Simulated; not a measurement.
# ScFe4, PBE: a self-consistent calculation at fixed positions

Program: an electronic-structure code (development build), plane waves with its own PAW datasets. The cell is a crystal's, with a point defect. It was generated, and needn't be a real material.

## Input

Lengths are in Å, energies in eV and positions fractional. Keys for the starting density, mixing and convergence are left out.

```yaml
crystal:
  lattice:
    - [0.00104, 3.464516, 3.453958]
    - [3.433345, 0.003678, 3.451319]
    - [3.445322, 3.473855, -0.0083]
  atoms:
    - { symbol: Sc, position: [0.270227, 0.233745, 0.260596] }
    - { symbol: Fe, position: [0.613868, 0.629514, 0.607422] }
    - { symbol: Fe, position: [0.157062, 0.622695, 0.602926] }
    - { symbol: Fe, position: [0.626387, 0.614383, 0.138114] }
    - { symbol: Fe, position: [0.637689, 0.132862, 0.606227] }
kpoints:
  mp_grid: { grid: [5, 5, 5], shift: [0.0, 0.5, 0.5] }
magnetization:
  spin_polarized: false
scf:
  occupations: { method: fermi_dirac }
  lower_state_search: "off"
hamiltonian:
  pseudopotentials: { kind: paw }
  xc: pbe
basis:
  ecutwfc: 420
```

## Result

- Free energy: -20054.3788 eV per cell, -4010.8758 eV per atom (its zero depends on the PAW datasets)
- Energy extrapolated to zero smearing: -20054.1589 eV per cell
- Valence electrons: 75
- k-points at the start of the run: 63
- Spin: not polarised

Electrons near each atom are the smooth valence density's integral over a sphere (radii in Å: Sc 1.40, Fe 1.40). The spheres may overlap, only waves up to 11 Å⁻¹ are summed, and the values aren't ionic charges.

| Atom | Electrons |
|---|---|
| Sc 1 | 9.58 |
| Fe 2 | 15.94 |
| Fe 3 | 15.93 |
| Fe 4 | 15.92 |
| Fe 5 | 15.90 |

Long-wave Fourier components of the smooth valence density, as its integral over the cell times exp(-iG·r), in electrons:

| h k l | d, Å | Re | Im |
|---|---|---|---|
| 0 0 1 | 4.000 | -22.9 | 6.39 |
| 1 1 1 | 3.987 | -20.0 | -8.66 |
| 1 0 0 | 3.986 | -21.2 | 9.21 |
| 0 1 0 | 3.982 | -18.5 | 9.79 |
| 1 0 1 | 3.467 | -2.21 | 1.50 |
| 1 1 0 | 3.457 | -1.80 | -0.12 |
| 0 1 1 | 3.439 | -4.65 | -0.09 |
| 0 1 -1 | 2.450 | 5.24 | -1.59 |
| 1 1 2 | 2.446 | 5.50 | -0.38 |
| 2 1 1 | 2.446 | 5.62 | -2.08 |
| 1 0 -1 | 2.442 | 5.67 | -0.10 |
| 1 -1 0 | 2.437 | 5.25 | 1.49 |
| 1 2 1 | 2.434 | 5.26 | -0.51 |
| 1 0 2 | 2.092 | 11.9 | 17.3 |

This state isn't known to be the ground state.
